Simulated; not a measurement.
# Ba2FeVO6, LC-ωPBE: a self-consistent calculation at fixed positions

Program: an electronic-structure code (development build), plane waves with its own PAW datasets. The cell is a known structure type with other elements put in, at an estimated volume. It was generated, and needn't be a real material.

## Input

Lengths are in Å, energies in eV and positions fractional. Keys for the starting density, mixing and convergence are left out.

```yaml
crystal:
  lattice:
    - [0.0, 3.975567, 3.975567]
    - [3.975567, 0.0, 3.975567]
    - [3.975567, 3.975567, 0.0]
  atoms:
    - { symbol: Ba, position: [0.25, 0.25, 0.25] }
    - { symbol: Ba, position: [0.75, 0.75, 0.75] }
    - { symbol: Fe, position: [0.5, 0.5, 0.5] }
    - { symbol: V, position: [0.0, 0.0, 0.0] }
    - { symbol: O, position: [0.7568, 0.2432, 0.2432] }
    - { symbol: O, position: [0.2432, 0.7568, 0.2432] }
    - { symbol: O, position: [0.2432, 0.7568, 0.7568] }
    - { symbol: O, position: [0.7568, 0.2432, 0.7568] }
    - { symbol: O, position: [0.2432, 0.2432, 0.7568] }
    - { symbol: O, position: [0.7568, 0.7568, 0.2432] }
kpoints:
  mp_grid: { grid: [2, 2, 2], shift: [0, 0, 0] }
magnetization:
  spin_polarized: false
scf:
  occupations: { method: fermi_dirac }
hamiltonian:
  pseudopotentials: { kind: paw }
  xc: lc_wpbe
basis:
  ecutwfc: 420
```

## Result

The hybrid ran on the mesh above. Its free energy and density were then corrected to a 4×4×4 mesh, by adding the change that a PBE run showed between the two meshes.

- Free energy: -22701.0273 eV per cell, -2270.1027 eV per atom (its zero depends on the PAW datasets)
- Valence electrons: 85
- k-points at the start of the run: 3
- Spin: not polarised

Electrons near each atom are the smooth valence density's integral over a sphere (radii in Å: Ba 1.40, Fe 1.40, V 1.40, O 0.95). The spheres may overlap, only waves up to 11 Å⁻¹ are summed, and the values aren't ionic charges.

| Atom | Electrons |
|---|---|
| Ba 1 | 7.40 |
| Ba 2 | 7.40 |
| Fe 3 | 15.83 |
| V 4 | 13.16 |
| O 5 | 5.69 |
| O 6 | 5.69 |
| O 7 | 5.69 |
| O 8 | 5.69 |
| O 9 | 5.69 |
| O 10 | 5.69 |

Long-wave Fourier components of the smooth valence density, as its integral over the cell times exp(-iG·r), in electrons:

| h k l | d, Å | Re | Im |
|---|---|---|---|
| 0 0 1 | 4.591 | -1.88 | 0.00 |
| 0 1 0 | 4.591 | -1.88 | 0.00 |
| 1 0 0 | 4.591 | -1.88 | 0.00 |
| 1 1 1 | 4.591 | -1.88 | 0.00 |
| 0 1 1 | 3.976 | 22.2 | 0.00 |
| 1 0 1 | 3.976 | 22.2 | 0.00 |
| 1 1 0 | 3.976 | 22.2 | 0.00 |
| 1 2 1 | 2.811 | 15.9 | 0.00 |
| 2 1 1 | 2.811 | 15.9 | 0.00 |
| 0 1 -1 | 2.811 | 15.9 | 0.00 |
| 1 0 -1 | 2.811 | 15.9 | 0.00 |
| 1 1 2 | 2.811 | 15.9 | 0.00 |
| 1 -1 0 | 2.811 | 15.9 | 0.00 |
| 0 1 2 | 2.397 | -3.44 | 0.00 |

This state isn't known to be the ground state.
